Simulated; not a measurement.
# Hf2Zn3Cd, r2SCAN: a self-consistent calculation at fixed positions

Program: an electronic-structure code (development build), plane waves with its own PAW datasets. The cell is a crystal's, with a point defect. It was generated, and needn't be a real material.

## Input

Lengths are in Å, energies in eV and positions fractional. Keys for the starting density, mixing and convergence are left out.

```yaml
crystal:
  lattice:
    - [0.016608, 3.832884, 3.792137]
    - [3.696662, 0.052142, 3.756603]
    - [3.71682, 3.817509, 0.031984]
  atoms:
    - { symbol: Hf, position: [0.96562, 0.050304, 0.050089] }
    - { symbol: Hf, position: [0.277992, 0.265773, 0.235092] }
    - { symbol: Zn, position: [0.673759, 0.656297, 0.571187] }
    - { symbol: Zn, position: [0.135956, 0.633158, 0.607018] }
    - { symbol: Zn, position: [0.63445, 0.633954, 0.110803] }
    - { symbol: Cd, position: [0.599234, 0.123363, 0.638978] }
kpoints:
  mp_grid: { grid: [4, 4, 4], shift: [0.0, 0.5, 0.5] }
magnetization:
  spin_polarized: false
scf:
  occupations: { method: fermi_dirac }
  lower_state_search: "off"
hamiltonian:
  pseudopotentials: { kind: paw }
  xc: r2scan
basis:
  ecutwfc: 500
```

## Result

- Free energy: -49711.3758 eV per cell, -8285.2293 eV per atom (its zero depends on the PAW datasets)
- Energy extrapolated to zero smearing: -49711.2934 eV per cell
- Valence electrons: 108
- k-points at the start of the run: 32
- Spin: not polarised

Electrons near each atom are the smooth valence density's integral over a sphere (radii in Å: Hf 1.40, Zn 1.40, Cd 1.40). The spheres may overlap, only waves up to 11 Å⁻¹ are summed, and the values aren't ionic charges.

| Atom | Electrons |
|---|---|
| Hf 1 | 23.91 |
| Hf 2 | 23.87 |
| Zn 3 | 11.54 |
| Zn 4 | 11.48 |
| Zn 5 | 11.54 |
| Cd 6 | 19.17 |

Long-wave Fourier components of the smooth valence density, as its integral over the cell times exp(-iG·r), in electrons:

| h k l | d, Å | Re | Im |
|---|---|---|---|
| 1 1 1 | 4.370 | 6.31 | -8.39 |
| 1 0 0 | 4.344 | -1.06 | 2.16 |
| 0 0 1 | 4.322 | 2.33 | -10.8 |
| 0 1 0 | 4.290 | 10.6 | -15.7 |
| 1 0 1 | 3.799 | 0.73 | -6.20 |
| 1 1 0 | 3.758 | -6.52 | 10.2 |
| 0 1 1 | 3.698 | -0.99 | -5.64 |
| 2 1 1 | 2.696 | 35.7 | -2.19 |
| 1 1 2 | 2.663 | 32.1 | -13.1 |
| 0 1 -1 | 2.648 | 25.8 | -8.41 |
| 1 0 -1 | 2.637 | 31.4 | 4.70 |
| 1 -1 0 | 2.637 | 24.9 | 4.20 |
| 1 2 1 | 2.635 | 22.9 | -14.4 |
| 2 1 2 | 2.300 | 14.4 | -29.6 |

This state isn't known to be the ground state.
